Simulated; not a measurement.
# ErB4, r2SCAN with spin-orbit coupling: a self-consistent calculation at fixed positions

Program: an electronic-structure code (development build), plane waves with its own PAW datasets. The cell is a crystal's, with a point defect. It was generated, and needn't be a real material.

## Input

Lengths are in Å, energies in eV and positions fractional. Keys for the starting density, mixing and convergence are left out.

```yaml
crystal:
  lattice:
    - [1.622709, 2.810203, -3.696734]
    - [-1.604437, 2.8128, 0.009853]
    - [1.614875, 2.831972, 3.70966]
  atoms:
    - { symbol: Er, position: [0.993167, 0.028511, 0.95321], spin: 3, spin_axis: [0.32699, 0.57344, 0.75116] }
    - { symbol: B, position: [0.439252, 0.309, 0.908744] }
    - { symbol: B, position: [0.918799, 0.322747, 0.435622] }
    - { symbol: B, position: [0.116615, 0.630898, 0.554278] }
    - { symbol: B, position: [0.594672, 0.615586, 0.1196] }
kpoints:
  mp_grid: { grid: [4, 6, 4], shift: [0.0, 0.5, 0.0] }
magnetization:
  noncollinear: true
  spin_orbit: true
scf:
  occupations: { method: fermi_dirac, width: 0.0497 }
hamiltonian:
  pseudopotentials: { kind: paw_fr }
  xc: r2scan
basis:
  ecutwfc: 500
```

## Result

- Free energy: -12702.2421 eV per cell, -2540.4484 eV per atom (its zero depends on the PAW datasets)
- Energy extrapolated to zero smearing: -12702.2357 eV per cell
- Valence electrons: 34
- k-points at the start of the run: 96
- Spin: spinor wavefunctions
- Total spin moment of the cell: about (1.0, 1.8, 2.4) μB

Electrons near each atom are the smooth valence density's integral over a sphere (radii in Å: Er 1.40, B 1.15). The spheres may overlap, only waves up to 11 Å⁻¹ are summed, and the values aren't ionic charges. The spin moments are the program's own, under a smooth weight round each atom that overlaps its neighbours', so an atom can show some of a neighbour's spin and they needn't add up to the total.

| Atom | Electrons | Spin moment (x, y, z), μB |
|---|---|---|
| Er 1 | 20.03 | 0.94, 1.65, 2.16 |
| B 2 | 2.78 | 0.03, 0.05, 0.07 |
| B 3 | 2.97 | 0.02, 0.03, 0.04 |
| B 4 | 2.82 | 0.00, 0.01, 0.01 |
| B 5 | 2.79 | 0.00, 0.00, 0.00 |

Long-wave Fourier components of the smooth valence density, as its integral over the cell times exp(-iG·r), in electrons:

| h k l | d, Å | Re | Im |
|---|---|---|---|
| 0 0 1 | 4.473 | 16.2 | 4.67 |
| 1 0 0 | 4.468 | 17.3 | 0.78 |
| 1 0 -1 | 3.703 | 8.57 | -3.50 |
| 0 1 1 | 2.974 | 15.0 | 1.80 |
| 1 1 0 | 2.960 | 14.4 | -1.95 |
| 1 1 1 | 2.817 | 11.6 | 2.13 |
| 1 0 1 | 2.804 | 10.7 | 4.81 |
| 0 1 0 | 2.792 | 10.9 | -3.03 |
| 1 0 -2 | 2.260 | 10.1 | -6.11 |
| 2 0 -1 | 2.259 | 11.4 | -2.37 |
| 0 1 2 | 2.248 | 11.6 | 4.61 |
| 0 0 2 | 2.236 | 10.9 | 6.29 |
| 2 1 0 | 2.236 | 12.7 | -1.07 |
| 2 0 0 | 2.234 | 12.6 | 0.70 |

This state isn't known to be the ground state. An open f shell has many self-consistent states, and a run often ends in a higher one.
